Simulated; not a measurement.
# B2N4Li5Lu, PBEsol: a self-consistent calculation at fixed positions

Program: an electronic-structure code (development build), plane waves with its own PAW datasets. The cell is a crystal's, with a point defect. It was generated, and needn't be a real material.

## Input

Lengths are in Å, energies in eV and positions fractional. Keys for the starting density, mixing and convergence are left out.

```yaml
crystal:
  lattice:
    - [4.776379, -0.024636, 0.021874]
    - [-0.024636, 4.874298, 0.048803]
    - [0.024775, 0.055274, 5.426622]
  atoms:
    - { symbol: B, position: [0.013815, 0.997787, 0.003403] }
    - { symbol: B, position: [0.511281, 0.496628, 0.507546] }
    - { symbol: "N", position: [0.288615, 0.284088, 0.488872] }
    - { symbol: "N", position: [0.212923, 0.778304, 0.002172] }
    - { symbol: "N", position: [0.702069, 0.696344, 0.50708] }
    - { symbol: "N", position: [0.801717, 0.204472, 0.997417] }
    - { symbol: Li, position: [0.004202, 0.515287, 0.249648] }
    - { symbol: Li, position: [0.988762, 0.514136, 0.761895] }
    - { symbol: Li, position: [0.505387, 0.003297, 0.227809] }
    - { symbol: Li, position: [0.506233, 0.001817, 0.755724] }
    - { symbol: Li, position: [0.991433, 0.994625, 0.503378] }
    - { symbol: Lu, position: [0.505642, 0.505499, 0.991748] }
kpoints:
  mp_grid: { grid: [4, 4, 4], shift: [0.0, 0.5, 0.0] }
magnetization:
  spin_polarized: false
scf:
  occupations: { method: methfessel_paxton, width: 0.0195 }
  lower_state_search: "off"
hamiltonian:
  pseudopotentials: { kind: paw }
  xc: pbesol
basis:
  ecutwfc: 420
```

## Result

- Free energy: -17452.2249 eV per cell, -1454.3521 eV per atom (its zero depends on the PAW datasets)
- Energy extrapolated to zero smearing: -17452.2249 eV per cell
- Valence electrons: 66
- k-points at the start of the run: 32
- Spin: not polarised

Electrons near each atom are the smooth valence density's integral over a sphere (radii in Å: B 1.15, N 1.02, Li 1.40, Lu 1.40). The spheres may overlap, only waves up to 11 Å⁻¹ are summed, and the values aren't ionic charges.

| Atom | Electrons |
|---|---|
| B 1 | 3.75 |
| B 2 | 4.10 |
| N 3 | 4.86 |
| N 4 | 5.16 |
| N 5 | 5.06 |
| N 6 | 5.08 |
| Li 7 | 3.21 |
| Li 8 | 3.24 |
| Li 9 | 3.19 |
| Li 10 | 3.16 |
| Li 11 | 3.06 |
| Lu 12 | 23.58 |

Long-wave Fourier components of the smooth valence density, as its integral over the cell times exp(-iG·r), in electrons:

| h k l | d, Å | Re | Im |
|---|---|---|---|
| 0 0 1 | 5.426 | 20.1 | 1.16 |
| 0 1 0 | 4.873 | -19.2 | 1.08 |
| 1 0 0 | 4.776 | -18.8 | 0.92 |
| 0 1 1 | 3.663 | -14.0 | -0.17 |
| 1 0 1 | 3.602 | -14.5 | -0.79 |
| 0 1 -1 | 3.590 | -13.2 | 1.91 |
| 1 0 -1 | 3.568 | -12.9 | 1.35 |
| 1 -1 0 | 3.429 | 16.5 | -0.21 |
| 1 1 0 | 3.393 | 16.2 | -1.35 |
| 1 -1 -1 | 2.909 | 1.77 | -0.14 |
| 1 1 1 | 2.904 | 27.5 | 0.33 |
| 1 -1 1 | 2.889 | 1.98 | 1.61 |
| 1 1 -1 | 2.851 | 26.2 | -1.75 |
| 0 0 2 | 2.713 | 25.8 | 1.51 |

This state isn't known to be the ground state.
